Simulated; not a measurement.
# Zr10Si6, r2SCAN: a self-consistent calculation at fixed positions

Program: an electronic-structure code (development build), plane waves with its own PAW datasets. The cell is a known structure type with other elements put in, at an estimated volume, with no exact symmetry. It was generated, and needn't be a real material.

## Input

Lengths are in Å, energies in eV and positions fractional. Keys for the starting density, mixing and convergence are left out.

```yaml
crystal:
  lattice:
    - [8.12378407, 0.03039627, 0.00980063]
    - [-4.03556759, 7.13432601, -0.0705377]
    - [0.00690723, -0.05341736, 5.67149902]
  atoms:
    - { symbol: Zr, position: [0.254442, 0.00081, 0.264836] }
    - { symbol: Zr, position: [0.251743, 0.248157, 0.746501] }
    - { symbol: Zr, position: [0.021754, 0.269473, 0.208294] }
    - { symbol: Zr, position: [0.74133, 0.004108, 0.710822] }
    - { symbol: Zr, position: [0.732804, 0.726029, 0.245022] }
    - { symbol: Zr, position: [0.009926, 0.762756, 0.775045] }
    - { symbol: Zr, position: [0.328883, 0.65785, 0.990384] }
    - { symbol: Zr, position: [0.662543, 0.332392, 0.508668] }
    - { symbol: Zr, position: [0.667454, 0.332574, 0.028833] }
    - { symbol: Zr, position: [0.320732, 0.691449, 0.505678] }
    - { symbol: Si, position: [0.615215, 0.972277, 0.274861] }
    - { symbol: Si, position: [0.608026, 0.61756, 0.763885] }
    - { symbol: Si, position: [0.995597, 0.594319, 0.23982] }
    - { symbol: Si, position: [0.369217, 0.998457, 0.811024] }
    - { symbol: Si, position: [0.386979, 0.403123, 0.257539] }
    - { symbol: Si, position: [0.013321, 0.386281, 0.756661] }
kpoints:
  mp_grid: { grid: [3, 3, 3], shift: [0.0, 0.5, 0.0] }
magnetization:
  spin_polarized: false
scf:
  occupations: { method: fermi_dirac, width: 0.0533 }
  lower_state_search: "off"
hamiltonian:
  pseudopotentials: { kind: paw }
  xc: r2scan
basis:
  ecutwfc: 500
```

## Result

- Free energy: -45795.8905 eV per cell, -2862.2432 eV per atom (its zero depends on the PAW datasets)
- Energy extrapolated to zero smearing: -45795.8451 eV per cell
- Valence electrons: 144
- k-points at the start of the run: 14
- Spin: not polarised

Electrons near each atom are the smooth valence density's integral over a sphere (radii in Å: Zr 1.40, Si 1.40). The spheres may overlap, only waves up to 11 Å⁻¹ are summed, and the values aren't ionic charges.

| Atom | Electrons |
|---|---|
| Zr 1 | 9.88 |
| Zr 2 | 9.92 |
| Zr 3 | 9.94 |
| Zr 4 | 9.89 |
| Zr 5 | 9.96 |
| Zr 6 | 9.90 |
| Zr 7 | 10.20 |
| Zr 8 | 10.07 |
| Zr 9 | 10.12 |
| Zr 10 | 10.16 |
| Si 11 | 3.47 |
| Si 12 | 3.39 |
| Si 13 | 3.48 |
| Si 14 | 3.54 |
| Si 15 | 3.47 |
| Si 16 | 3.45 |

Long-wave Fourier components of the smooth valence density, as the integral over the cell of the density times exp(-iG·r), in electrons:

| h k l | d, Å | Re | Im |
|---|---|---|---|
| 0 1 0 | 7.148 | -4.63 | 0.57 |
| 1 0 0 | 7.086 | -4.60 | -3.28 |
| 1 -1 0 | 7.040 | -5.09 | -0.92 |
| 0 0 1 | 5.671 | 1.77 | -0.51 |
| 0 1 -1 | 4.483 | -3.60 | -4.17 |
| 1 0 -1 | 4.443 | 1.61 | -2.90 |
| 1 -1 1 | 4.441 | 0.14 | 0.05 |
| 1 0 1 | 4.412 | 5.09 | -0.47 |
| 0 1 1 | 4.403 | -5.08 | 2.34 |
| 1 -1 -1 | 4.392 | 2.84 | 0.29 |
| 1 1 0 | 4.124 | 9.14 | -2.23 |
| 1 -2 0 | 4.097 | 8.47 | 0.57 |
| 2 -1 0 | 4.062 | 9.46 | 2.06 |
| 0 2 0 | 3.574 | -24.2 | 1.76 |

This state isn't known to be the ground state.
